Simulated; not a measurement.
# B2Co3Sc, PBE0: a self-consistent calculation at fixed positions

Program: an electronic-structure code (development build), plane waves with its own PAW datasets. The cell is a known structure type with other elements put in, then strained and with its atoms displaced. It was generated, and needn't be a real material.

## Input

Lengths are in Å, energies in eV and positions fractional. Keys for the starting density, mixing and convergence are left out.

```yaml
crystal:
  lattice:
    - [2.377158, 4.090807, -0.036312]
    - [-2.499196, 4.161265, -0.061092]
    - [0.015544, -0.035275, 3.085696]
  atoms:
    - { symbol: B, position: [0.338147, 0.33499, 0.005703], spin: 0.0 }
    - { symbol: B, position: [0.646506, 0.665272, 0.004645], spin: 0.0 }
    - { symbol: Co, position: [0.510447, 0.489952, 0.488606], spin: 3.0 }
    - { symbol: Co, position: [0.48215, 0.016107, 0.497161], spin: -3.0 }
    - { symbol: Co, position: [0.002702, 0.493663, 0.522271], spin: 3.0 }
    - { symbol: Sc, position: [0.019361, 0.989233, 0.008292], spin: 0.0 }
kpoints:
  mp_grid: { grid: [4, 4, 6], shift: [0, 0, 0] }
magnetization:
  spin_polarized: true
scf:
  occupations: { method: fermi_dirac }
hamiltonian:
  pseudopotentials: { kind: paw }
  xc: pbe0
basis:
  ecutwfc: 420
```

## Result

- Free energy: -17822.9399 eV per cell, -2970.4900 eV per atom (its zero depends on the PAW datasets)
- Energy extrapolated to zero smearing: -17822.9338 eV per cell
- Valence electrons: 68
- k-points at the start of the run: 52
- Spin: collinear
- Total spin moment of the cell: about 1.2 μB

Electrons near each atom are the smooth valence density's integral over a sphere (radii in Å: B 1.15, Co 1.39, Sc 1.40). The spheres may overlap, only waves up to 11 Å⁻¹ are summed, and the values aren't ionic charges. The spin moments are the program's own, from other spheres that don't overlap.

| Atom | Electrons | Spin moment, μB |
|---|---|---|
| B 1 | 3.16 | -0.01 |
| B 2 | 3.06 | -0.02 |
| Co 3 | 17.64 | 1.29 |
| Co 4 | 17.44 | -1.29 |
| Co 5 | 17.42 | 1.38 |
| Sc 6 | 9.53 | -0.06 |

Long-wave Fourier components of the smooth valence density, as its integral over the cell times exp(-iG·r), in electrons:

| h k l | d, Å | Re | Im |
|---|---|---|---|
| 0 1 0 | 4.251 | -8.59 | -2.43 |
| 1 0 0 | 4.144 | -8.67 | -2.01 |
| 1 1 0 | 4.124 | -8.15 | -1.04 |
| 0 0 1 | 3.085 | -29.0 | 0.20 |
| 0 1 -1 | 2.521 | 15.5 | 3.92 |
| 1 1 -1 | 2.498 | 15.6 | 2.55 |
| 1 0 -1 | 2.479 | 15.3 | -2.35 |
| 0 1 1 | 2.473 | 15.3 | 1.44 |
| 1 0 1 | 2.471 | 15.3 | 2.40 |
| 1 1 1 | 2.443 | 15.4 | -2.32 |
| 1 -1 0 | 2.437 | -4.27 | -4.03 |
| 1 2 0 | 2.425 | -4.33 | 1.19 |
| 2 1 0 | 2.365 | -4.55 | 1.33 |
| 0 2 0 | 2.126 | 33.5 | 0.59 |

This state isn't known to be the ground state.
